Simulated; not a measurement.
# Sb2Na6, PBE: a self-consistent calculation at fixed positions

Program: an electronic-structure code (development build), plane waves with its own PAW datasets. The cell matches entry 1010292 of the Crystallography Open Database, at 0.987 times its volume per atom.

## Input

Lengths are in Å, energies in eV and positions fractional. Keys for the starting density, mixing and convergence are left out.

```yaml
crystal:
  lattice:
    - [5.33219, 0.0, 0.0]
    - [-2.666095, 4.617816, 0.0]
    - [0.0, 0.0, 9.455551]
  atoms:
    - { symbol: Sb, position: [0.3333, 0.6667, 0.25] }
    - { symbol: Sb, position: [0.6666, 0.3333, 0.75] }
    - { symbol: Na, position: [0.0, 0.0, 0.25] }
    - { symbol: Na, position: [0.0, 0.0, 0.75] }
    - { symbol: Na, position: [0.3333, 0.6667, 0.583] }
    - { symbol: Na, position: [0.6666, 0.3333, 0.083] }
    - { symbol: Na, position: [0.3333, 0.6667, 0.917] }
    - { symbol: Na, position: [0.6667, 0.3334, 0.417] }
kpoints:
  mp_grid: { grid: [4, 4, 2], shift: [0.0, 0.0, 0.0] }
magnetization:
  spin_polarized: false
scf:
  occupations: { method: fermi_dirac }
  lower_state_search: "off"
hamiltonian:
  pseudopotentials: { kind: paw }
  xc: pbe
basis:
  ecutwfc: 420
```

## Result

- Free energy: -21890.9761 eV per cell, -2736.3720 eV per atom (its zero depends on the PAW datasets)
- Energy extrapolated to zero smearing: -21890.9704 eV per cell
- Valence electrons: 84
- k-points at the start of the run: 20
- Spin: not polarised

Electrons near each atom are the smooth valence density's integral over a sphere (radii in Å: Sb 1.40, Na 1.40). The spheres may overlap, only waves up to 11 Å⁻¹ are summed, and the values aren't ionic charges.

| Atom | Electrons |
|---|---|
| Sb 1 | 13.14 |
| Sb 2 | 13.14 |
| Na 3 | 8.30 |
| Na 4 | 8.30 |
| Na 5 | 8.25 |
| Na 6 | 8.25 |
| Na 7 | 8.25 |
| Na 8 | 8.25 |

Long-wave Fourier components of the smooth valence density, as its integral over the cell times exp(-iG·r), in electrons:

| h k l | d, Å | Re | Im |
|---|---|---|---|
| 0 0 2 | 4.728 | -24.0 | 0.00 |
| 0 1 0 | 4.618 | -12.0 | 0.00 |
| 1 0 0 | 4.618 | -12.0 | -0.01 |
| 1 -1 0 | 4.618 | -12.0 | -0.01 |
| 0 1 1 | 4.149 | 6.68 | 0.00 |
| 0 1 -1 | 4.149 | -6.67 | 0.00 |
| 1 0 1 | 4.149 | -6.68 | -0.01 |
| 1 0 -1 | 4.149 | 6.67 | 0.00 |
| 1 -1 1 | 4.149 | 6.67 | 0.00 |
| 1 -1 -1 | 4.149 | -6.67 | 0.00 |
| 0 1 2 | 3.304 | -11.2 | 0.00 |
| 0 1 -2 | 3.304 | -11.2 | 0.00 |
| 1 0 2 | 3.304 | -11.2 | 0.01 |
| 1 0 -2 | 3.304 | -11.2 | 0.00 |

This state isn't known to be the ground state.
